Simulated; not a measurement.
# O6Rb2Na4B2, PBE: a self-consistent calculation at fixed positions

Program: an electronic-structure code (development build), plane waves with its own PAW datasets. The cell is strained, with displaced atoms. It was generated, and needn't be a real material.

## Input

Lengths are in Å, energies in eV and positions fractional. Keys for the starting density, mixing and convergence are left out.

```yaml
crystal:
  lattice:
    - [6.37647, 0.103, -0.152469]
    - [0.095392, 5.797377, -0.041997]
    - [-0.137951, -0.041028, 5.578916]
  atoms:
    - { symbol: O, position: [0.247752, 0.953652, 0.672288] }
    - { symbol: O, position: [0.258148, 0.525579, 0.661798] }
    - { symbol: O, position: [0.726096, 0.045611, 0.32551] }
    - { symbol: O, position: [0.75304, 0.478016, 0.32638] }
    - { symbol: Rb, position: [0.731018, 0.752668, 0.890001] }
    - { symbol: Rb, position: [0.243981, 0.261334, 0.121553] }
    - { symbol: O, position: [0.258072, 0.742404, 0.051967] }
    - { symbol: O, position: [0.716905, 0.240369, 0.944514] }
    - { symbol: Na, position: [0.459864, 0.767574, 0.389031] }
    - { symbol: Na, position: [0.018104, 0.742506, 0.360238] }
    - { symbol: Na, position: [0.959553, 0.246277, 0.606327] }
    - { symbol: Na, position: [0.501685, 0.241326, 0.635406] }
    - { symbol: B, position: [0.259579, 0.731511, 0.792422] }
    - { symbol: B, position: [0.752543, 0.239232, 0.19955] }
kpoints:
  mp_grid: { grid: [3, 3, 3], shift: [0.5, 0.0, 0.5] }
magnetization:
  spin_polarized: false
scf:
  occupations: { method: fermi_dirac }
  lower_state_search: "off"
hamiltonian:
  pseudopotentials: { kind: paw }
  xc: pbe
basis:
  ecutwfc: 420
```

## Result

- Free energy: -16208.3247 eV per cell, -1157.7375 eV per atom (its zero depends on the PAW datasets)
- Energy extrapolated to zero smearing: -16208.3247 eV per cell
- Valence electrons: 96
- k-points at the start of the run: 14
- Spin: not polarised

Electrons near each atom are the smooth valence density's integral over a sphere (radii in Å: O 0.95, Rb 1.40, Na 1.40, B 1.15). The spheres may overlap, only waves up to 11 Å⁻¹ are summed, and the values aren't ionic charges.

| Atom | Electrons |
|---|---|
| O 1 | 5.76 |
| O 2 | 5.82 |
| O 3 | 5.85 |
| O 4 | 5.69 |
| Rb 5 | 7.49 |
| Rb 6 | 7.48 |
| O 7 | 5.77 |
| O 8 | 5.78 |
| Na 9 | 8.44 |
| Na 10 | 8.38 |
| Na 11 | 8.36 |
| Na 12 | 8.49 |
| B 13 | 4.75 |
| B 14 | 4.73 |

Long-wave Fourier components of the smooth valence density, as its integral over the cell times exp(-iG·r), in electrons:

| h k l | d, Å | Re | Im |
|---|---|---|---|
| 1 0 0 | 6.368 | -3.27 | -1.03 |
| 0 1 0 | 5.795 | 0.33 | 0.14 |
| 0 0 1 | 5.574 | -11.3 | -0.79 |
| 1 1 0 | 4.356 | 9.96 | 1.63 |
| 1 0 -1 | 4.298 | -9.18 | 3.88 |
| 1 -1 0 | 4.219 | -13.9 | 0.71 |
| 1 0 1 | 4.097 | 6.61 | -1.68 |
| 0 1 -1 | 4.044 | -9.92 | -0.19 |
| 0 1 1 | 3.990 | 9.03 | 1.04 |
| 1 1 -1 | 3.506 | -1.40 | 0.84 |
| 1 -1 -1 | 3.401 | 3.72 | -2.40 |
| 1 1 1 | 3.363 | -1.56 | 3.60 |
| 1 -1 1 | 3.329 | 3.33 | 0.93 |
| 2 0 0 | 3.184 | -14.0 | 1.43 |

This state isn't known to be the ground state.
